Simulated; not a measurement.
# RuNaO2, a composed functional: a self-consistent calculation at fixed positions

Program: an electronic-structure code (development build), plane waves with its own PAW datasets. The cell is strained, with displaced atoms. It was generated, and needn't be a real material.

## Input

Lengths are in Å, energies in eV and positions fractional. Keys for the starting density, mixing and convergence are left out.

```yaml
crystal:
  lattice:
    - [1.550986, 2.609269, 0.00742]
    - [-1.507925, 2.584407, 0.01571]
    - [-0.029452, -1.706899, 5.502567]
  atoms:
    - { symbol: Ru, position: [0.513367, 0.485407, 0.506842], spin: 2.0 }
    - { symbol: Na, position: [0.004302, 0.015011, 0.003208] }
    - { symbol: O, position: [0.229271, 0.25377, 0.713932] }
    - { symbol: O, position: [0.767299, 0.76498, 0.295798] }
kpoints:
  mp_grid: { grid: [7, 7, 3], shift: [0, 0, 0] }
magnetization:
  spin_polarized: true
scf:
  occupations: { method: fermi_dirac }
hamiltonian:
  pseudopotentials: { kind: paw }
  xc: { preset: r2scan0, exx: 0.359 }
basis:
  ecutwfc: 500
```

## Result

- Free energy: -8513.2183 eV per cell, -2128.3046 eV per atom (its zero depends on the PAW datasets)
- Energy extrapolated to zero smearing: -8513.2183 eV per cell
- Valence electrons: 37
- k-points at the start of the run: 74
- Spin: collinear
- Total spin moment of the cell: about 1.0 μB

Electrons near each atom are the smooth valence density's integral over a sphere (radii in Å: Ru 1.40, Na 1.40, O 0.95). The spheres may overlap, only waves up to 11 Å⁻¹ are summed, and the values aren't ionic charges. The spin moments are the program's own, from other spheres that don't overlap.

| Atom | Electrons | Spin moment, μB |
|---|---|---|
| Ru 1 | 15.28 | 0.69 |
| Na 2 | 8.49 | 0.00 |
| O 3 | 5.78 | 0.04 |
| O 4 | 5.77 | 0.04 |

Long-wave Fourier components of the smooth valence density, as the integral over the cell of the density times exp(-iG·r), in electrons:

| h k l | d, Å | Re | Im |
|---|---|---|---|
| 0 0 1 | 5.510 | -8.27 | 0.50 |
| 0 0 2 | 2.755 | 7.78 | -0.56 |
| 1 0 0 | 2.621 | -1.00 | 0.53 |
| 0 1 0 | 2.588 | -1.63 | -1.35 |
| 1 1 -1 | 2.562 | -1.09 | -1.05 |
| 1 0 -1 | 2.528 | 6.33 | -0.70 |
| 0 1 -1 | 2.488 | 6.27 | 0.82 |
| 1 1 0 | 2.483 | 6.23 | -0.31 |
| 1 0 1 | 2.233 | 19.0 | -1.27 |
| 0 1 1 | 2.220 | 19.1 | -0.92 |
| 1 1 -2 | 2.190 | 18.7 | 0.25 |
| 1 0 -2 | 2.070 | 1.62 | 0.24 |
| 1 1 1 | 2.051 | 1.69 | -0.75 |
| 0 1 -2 | 2.043 | 2.25 | -1.37 |

This state isn't known to be the ground state.
